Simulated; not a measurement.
# PdI2Cs2Br4, PBE: a self-consistent calculation at fixed positions

Program: an electronic-structure code (development build), plane waves with its own PAW datasets. The cell is a slab in vacuum. It was generated, and needn't be a real material.

## Input

Lengths are in Å, energies in eV and positions fractional. Keys for the starting density, mixing and convergence are left out.

```yaml
crystal:
  lattice:
    - [7.600654, 0.0, 0.0]
    - [-1.910288, -7.307518, 0.0]
    - [0.0, 0.0, 20.64369615]
  atoms:
    - { symbol: Pd, position: [0.898111, 0.899514, 0.41640814] }
    - { symbol: I, position: [0.245374, 0.247459, 0.41317208] }
    - { symbol: I, position: [0.552616, 0.552684, 0.41567399] }
    - { symbol: Cs, position: [0.87835, 0.398693, 0.5603785] }
    - { symbol: Cs, position: [0.383922, 0.898248, 0.56154818] }
    - { symbol: Br, position: [0.88741, 0.899992, 0.53684357] }
    - { symbol: Br, position: [0.682353, 0.101419, 0.41641609] }
    - { symbol: Br, position: [0.382219, 0.398839, 0.58825203] }
    - { symbol: Br, position: [0.099774, 0.696228, 0.41174797] }
kpoints:
  mp_grid: { grid: [3, 3, 1], shift: [0.0, 0.0, 0.0] }
magnetization:
  spin_polarized: false
scf:
  occupations: { method: fermi_dirac }
  lower_state_search: "off"
hamiltonian:
  pseudopotentials: { kind: paw }
  xc: pbe
efield:
  axis: 3
  dipole_correction: true
basis:
  ecutwfc: 420
```

## Result

- Free energy: -44479.6109 eV per cell, -4942.1790 eV per atom (its zero depends on the PAW datasets)
- Energy extrapolated to zero smearing: -44479.5365 eV per cell
- Valence electrons: 98
- k-points at the start of the run: 5
- Spin: not polarised

Electrons near each atom are the smooth valence density's integral over a sphere (radii in Å: Pd 1.40, I 1.40, Cs 1.40, Br 1.40). The spheres may overlap, only waves up to 11 Å⁻¹ are summed, and the values aren't ionic charges.

| Atom | Electrons |
|---|---|
| Pd 1 | 17.11 |
| I 2 | 14.97 |
| I 3 | 14.97 |
| Cs 4 | 6.67 |
| Cs 5 | 6.67 |
| Br 6 | 6.04 |
| Br 7 | 6.02 |
| Br 8 | 6.03 |
| Br 9 | 6.05 |

Long-wave Fourier components of the smooth valence density, as its integral over the cell times exp(-iG·r), in electrons:

| h k l | d, Å | Re | Im |
|---|---|---|---|
| 0 0 1 | 20.644 | -84.8 | -21.6 |
| 0 0 2 | 10.322 | 50.4 | 35.0 |
| 1 0 0 | 7.354 | 1.31 | 1.31 |
| 0 1 0 | 7.308 | 1.69 | 1.30 |
| 1 0 1 | 6.927 | 0.02 | -4.22 |
| 1 0 -1 | 6.927 | -3.42 | 0.48 |
| 0 1 1 | 6.889 | -0.39 | -4.01 |
| 0 1 -1 | 6.889 | -3.92 | 0.74 |
| 0 0 3 | 6.881 | -7.93 | -35.8 |
| 1 -1 0 | 5.997 | 34.1 | -0.47 |
| 1 0 2 | 5.989 | -0.19 | 6.71 |
| 1 0 -2 | 5.989 | 5.35 | -0.43 |
| 0 1 2 | 5.964 | 0.40 | 6.09 |
| 0 1 -2 | 5.964 | 5.92 | -1.29 |

This state isn't known to be the ground state.
